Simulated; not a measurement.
# DyCl2, PBE +U with spin-orbit coupling: a self-consistent calculation at fixed positions

Program: an electronic-structure code (development build), plane waves with its own PAW datasets. The cell is a known structure type with other elements put in, at an estimated volume. It was generated, and needn't be a real material.

## Input

Lengths are in Å, energies in eV and positions fractional. Keys for the starting density, mixing and convergence are left out.

```yaml
crystal:
  lattice:
    - [0.0, 3.35542289, 3.35542289]
    - [3.35542289, 0.0, 3.35542289]
    - [3.35542289, 3.35542289, 0.0]
  atoms:
    - { symbol: Dy, position: [0.0, 0.0, 0.0] }
    - { symbol: Cl, position: [0.25, 0.25, 0.25] }
    - { symbol: Cl, position: [0.75, 0.75, 0.75] }
kpoints:
  mp_grid: { grid: [5, 5, 5], shift: [0.0, 0.0, 0.0] }
magnetization:
  noncollinear: true
  spin_orbit: true
scf:
  occupations: { method: fermi_dirac }
hamiltonian:
  pseudopotentials: { kind: paw_fr }
  xc: pbe
  hubbard:
    projectors: all-electron-ortho-atomic
    sites: [{ species: Dy, l: f, u_eff: 4.52 }]
basis:
  ecutwfc: 420
```

## Result

- Free energy: -12779.9098 eV per cell, -4259.9699 eV per atom (its zero depends on the PAW datasets)
- Energy extrapolated to zero smearing: -12779.9098 eV per cell
- Valence electrons: 34
- k-points at the start of the run: 10
- Spin: spinor wavefunctions, with every site's spin moment under 0.01 μB

Electrons near each atom are the smooth valence density's integral over a sphere (radii in Å: Dy 1.40, Cl 1.28). The spheres may overlap, only waves up to 11 Å⁻¹ are summed, and the values aren't ionic charges.

| Atom | Electrons |
|---|---|
| Dy 1 | 17.89 |
| Cl 2 | 6.29 |
| Cl 3 | 6.29 |

Eigenvalues of the Hubbard occupation matrices (spin and orbital together):

- Dy 1 4f: 0.00 0.00 0.01 0.01 1.00 1.00 1.00 1.00 1.00 1.00 1.00 1.00 1.00 1.00

Long-wave Fourier components of the smooth valence density, as the integral over the cell of the density times exp(-iG·r), in electrons:

| h k l | d, Å | Re | Im |
|---|---|---|---|
| 0 0 1 | 3.874 | 14.8 | 0.00 |
| 0 1 0 | 3.874 | 14.8 | 0.00 |
| 1 0 0 | 3.874 | 14.8 | 0.00 |
| 1 1 1 | 3.874 | 14.8 | 0.00 |
| 0 1 1 | 3.355 | 5.54 | 0.00 |
| 1 0 1 | 3.355 | 5.54 | 0.00 |
| 1 1 0 | 3.355 | 5.54 | 0.00 |
| 0 1 -1 | 2.373 | 15.2 | 0.00 |
| 1 0 -1 | 2.373 | 15.2 | 0.00 |
| 1 1 2 | 2.373 | 15.2 | 0.00 |
| 1 2 1 | 2.373 | 15.2 | 0.00 |
| 1 -1 0 | 2.373 | 15.2 | 0.00 |
| 2 1 1 | 2.373 | 15.2 | 0.00 |
| 0 1 2 | 2.023 | 8.94 | 0.00 |

A later search on this cell and these settings reached a state 923 meV per atom lower, so the state above isn't the ground state. An open f shell has many self-consistent states, and a run often ends in a higher one.
